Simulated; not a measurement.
# SbClTl3S3, RPBE with spin-orbit coupling: a self-consistent calculation at fixed positions

Program: an electronic-structure code (development build), plane waves with its own PAW datasets. The cell is a known structure type with other elements put in, at an estimated volume. It was generated, and needn't be a real material.

## Input

Lengths are in Å, energies in eV and positions fractional. Keys for the starting density, mixing and convergence are left out.

```yaml
crystal:
  lattice:
    - [4.008202, 2.314136, 3.776256]
    - [-4.008202, 2.314136, 3.776256]
    - [0.0, -4.628273, 3.776256]
  atoms:
    - { symbol: Sb, position: [0.25, 0.25, 0.25] }
    - { symbol: Cl, position: [0.5691, 0.5691, 0.5691] }
    - { symbol: Tl, position: [0.7684, 0.1991, 0.7684] }
    - { symbol: Tl, position: [0.7684, 0.7684, 0.1991] }
    - { symbol: Tl, position: [0.1991, 0.7684, 0.7684] }
    - { symbol: S, position: [0.9734, 0.4641, 0.9734] }
    - { symbol: S, position: [0.9734, 0.9734, 0.4641] }
    - { symbol: S, position: [0.4641, 0.9734, 0.9734] }
kpoints:
  mp_grid: { grid: [3, 3, 3], shift: [0.5, 0.5, 0.5] }
magnetization:
  noncollinear: true
  spin_orbit: true
scf:
  occupations: { method: fermi_dirac }
hamiltonian:
  pseudopotentials: { kind: paw_fr }
  xc: rpbe
basis:
  ecutwfc: 420
```

## Result

- Free energy: -44777.6178 eV per cell, -5597.2022 eV per atom (its zero depends on the PAW datasets)
- Energy extrapolated to zero smearing: -44777.5298 eV per cell
- Valence electrons: 79
- k-points at the start of the run: 6
- Spin: spinor wavefunctions, with every site's spin moment under 0.01 μB

Electrons near each atom are the smooth valence density's integral over a sphere (radii in Å: Sb 1.40, Cl 1.28, Tl 1.40, S 1.32). The spheres may overlap, only waves up to 11 Å⁻¹ are summed, and the values aren't ionic charges.

| Atom | Electrons |
|---|---|
| Sb 1 | 12.94 |
| Cl 2 | 6.27 |
| Tl 3 | 11.46 |
| Tl 4 | 11.46 |
| Tl 5 | 11.46 |
| S 6 | 5.41 |
| S 7 | 5.41 |
| S 8 | 5.41 |

Long-wave Fourier components of the smooth valence density, as its integral over the cell times exp(-iG·r), in electrons:

| h k l | d, Å | Re | Im |
|---|---|---|---|
| 0 0 1 | 5.919 | 5.43 | 1.50 |
| 0 1 0 | 5.919 | 5.43 | 1.50 |
| 1 0 0 | 5.919 | 5.43 | 1.50 |
| 0 1 1 | 4.389 | -2.38 | 0.30 |
| 1 0 1 | 4.389 | -2.38 | 0.30 |
| 1 1 0 | 4.389 | -2.38 | 0.30 |
| 0 1 -1 | 4.008 | 4.52 | 0.00 |
| 1 0 -1 | 4.008 | 4.52 | 0.00 |
| 1 -1 0 | 4.008 | 4.52 | 0.00 |
| 1 1 1 | 3.776 | -12.5 | 34.4 |
| 1 1 -1 | 3.319 | -12.0 | -30.5 |
| 1 -1 1 | 3.319 | -12.0 | -30.5 |
| 1 -1 -1 | 3.319 | -12.0 | 30.5 |
| 0 0 2 | 2.960 | -18.1 | -0.74 |

This state isn't known to be the ground state.
